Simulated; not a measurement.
# SnOCH6, r2SCAN: a self-consistent calculation at fixed positions

Program: an electronic-structure code (development build), plane waves with its own PAW datasets. The system is an isolated atom, molecule or cluster in a periodic box.

## Input

Lengths are in Å, energies in eV and positions fractional. Keys for the starting density, mixing and convergence are left out.

```yaml
crystal:
  lattice:
    - [12.708331, 0.0, 0.0]
    - [0.0, 12.488861, 0.0]
    - [0.0, 0.0, 11.145282]
  atoms:
    - { symbol: Sn, position: [0.558388354, 0.447629852, 0.475180322] }
    - { symbol: O, position: [0.4840444, 0.585700842, 0.415176952] }
    - { symbol: C, position: [0.37889725, 0.582926335, 0.461498] }
    - { symbol: H, position: [0.598958572, 0.465967306, 0.616572266] }
    - { symbol: H, position: [0.663731608, 0.424207132, 0.383427734] }
    - { symbol: H, position: [0.472784378, 0.342177732, 0.466882461] }
    - { symbol: H, position: [0.336268392, 0.517339873, 0.431739947] }
    - { symbol: H, position: [0.340464391, 0.657822268, 0.432042931] }
    - { symbol: H, position: [0.383459494, 0.58720498, 0.557594678] }
kpoints:
  mp_grid: { grid: [1, 1, 1], shift: [0.0, 0.0, 0.0] }
magnetization:
  spin_polarized: false
scf:
  occupations: { method: fermi_dirac }
  lower_state_search: "off"
hamiltonian:
  pseudopotentials: { kind: paw }
  xc: r2scan
basis:
  ecutwfc: 500
```

## Result

- Free energy: -6952.7158 eV per cell, -772.5240 eV per atom (its zero depends on the PAW datasets)
- Energy extrapolated to zero smearing: -6952.7158 eV per cell
- Valence electrons: 30
- k-points at the start of the run: 1
- Spin: not polarised

Electrons near each atom are the smooth valence density's integral over a sphere (radii in Å: Sn 1.40, O 0.95, C 1.06, H 0.66). The spheres may overlap, only waves up to 11 Å⁻¹ are summed, and the values aren't ionic charges.

| Atom | Electrons |
|---|---|
| Sn 1 | 12.55 |
| O 2 | 5.80 |
| C 3 | 4.80 |
| H 4 | 0.68 |
| H 5 | 0.66 |
| H 6 | 0.66 |
| H 7 | 0.96 |
| H 8 | 0.87 |
| H 9 | 0.92 |

Long-wave Fourier components of the smooth valence density, as its integral over the cell times exp(-iG·r), in electrons:

| h k l | d, Å | Re | Im |
|---|---|---|---|
| 1 0 0 | 12.708 | -25.3 | 0.51 |
| 0 1 0 | 12.489 | -25.8 | 0.69 |
| 0 0 1 | 11.145 | -26.9 | -6.72 |
| 1 1 0 | 8.908 | 26.3 | -1.27 |
| 1 -1 0 | 8.908 | 17.4 | -0.85 |
| 1 0 1 | 8.379 | 22.3 | 5.33 |
| 1 0 -1 | 8.379 | 23.3 | -6.05 |
| 0 1 1 | 8.316 | 24.5 | 5.24 |
| 0 1 -1 | 8.316 | 22.0 | -5.96 |
| 1 1 1 | 6.958 | -24.5 | -5.00 |
| 1 1 -1 | 6.958 | -22.9 | 6.51 |
| 1 -1 1 | 6.958 | -14.2 | -2.77 |
| 1 -1 -1 | 6.958 | -17.2 | 4.75 |
| 2 0 0 | 6.354 | 14.8 | -2.29 |

This state isn't known to be the ground state.
